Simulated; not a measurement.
# F6VHf, a composed functional: a self-consistent calculation at fixed positions

Program: an electronic-structure code (development build), plane waves with its own PAW datasets. The cell matches entry 1532184 of the Crystallography Open Database, at 1.048 times its volume per atom.

## Input

Lengths are in Å, energies in eV and positions fractional. Keys for the starting density, mixing and convergence are left out.

```yaml
crystal:
  lattice:
    - [0.0, 4.08385, 4.08385]
    - [4.08385, 0.0, 4.08385]
    - [4.08385, 4.08385, 0.0]
  atoms:
    - { symbol: F, position: [0.24491, 0.24491, 0.75509] }
    - { symbol: F, position: [0.75509, 0.75509, 0.24491] }
    - { symbol: F, position: [0.75509, 0.24491, 0.24491] }
    - { symbol: F, position: [0.24491, 0.75509, 0.75509] }
    - { symbol: F, position: [0.24491, 0.75509, 0.24491] }
    - { symbol: F, position: [0.75509, 0.24491, 0.75509] }
    - { symbol: V, position: [0.5, 0.5, 0.5] }
    - { symbol: Hf, position: [0.0, 0.0, 0.0] }
kpoints:
  mp_grid: { grid: [4, 4, 4], shift: [0.0, 0.0, 0.0] }
magnetization:
  spin_polarized: false
scf:
  occupations: { method: fermi_dirac, width: 0.0746 }
  lower_state_search: "off"
hamiltonian:
  pseudopotentials: { kind: paw }
  xc: { exchange: { rpbe: 0.49, pbe: 0.51 }, correlation: pbesol }
basis:
  ecutwfc: 420
```

## Result

- Free energy: -23533.8773 eV per cell, -2941.7347 eV per atom (its zero depends on the PAW datasets)
- Energy extrapolated to zero smearing: -23533.7533 eV per cell
- Valence electrons: 81
- k-points at the start of the run: 8
- Spin: not polarised

Electrons near each atom are the smooth valence density's integral over a sphere (radii in Å: F 0.96, V 1.40, Hf 1.40). The spheres may overlap, only waves up to 11 Å⁻¹ are summed, and the values aren't ionic charges.

| Atom | Electrons |
|---|---|
| F 1 | 6.76 |
| F 2 | 6.76 |
| F 3 | 6.76 |
| F 4 | 6.76 |
| F 5 | 6.76 |
| F 6 | 6.76 |
| V 7 | 12.12 |
| Hf 8 | 24.52 |

Long-wave Fourier components of the smooth valence density, as its integral over the cell times exp(-iG·r), in electrons:

| h k l | d, Å | Re | Im |
|---|---|---|---|
| 0 0 1 | 4.716 | 12.1 | 0.00 |
| 0 1 0 | 4.716 | 12.1 | 0.00 |
| 1 0 0 | 4.716 | 12.1 | 0.00 |
| 1 1 1 | 4.716 | 12.1 | 0.00 |
| 0 1 1 | 4.084 | 42.4 | 0.00 |
| 1 0 1 | 4.084 | 42.4 | 0.00 |
| 1 1 0 | 4.084 | 42.4 | 0.00 |
| 0 1 -1 | 2.888 | 14.3 | 0.00 |
| 1 0 -1 | 2.888 | 14.3 | 0.00 |
| 1 1 2 | 2.888 | 14.3 | 0.00 |
| 1 -1 0 | 2.888 | 14.3 | 0.00 |
| 1 2 1 | 2.888 | 14.3 | 0.00 |
| 2 1 1 | 2.888 | 14.3 | 0.00 |
| 0 1 2 | 2.463 | 7.55 | 0.00 |

This state isn't known to be the ground state.
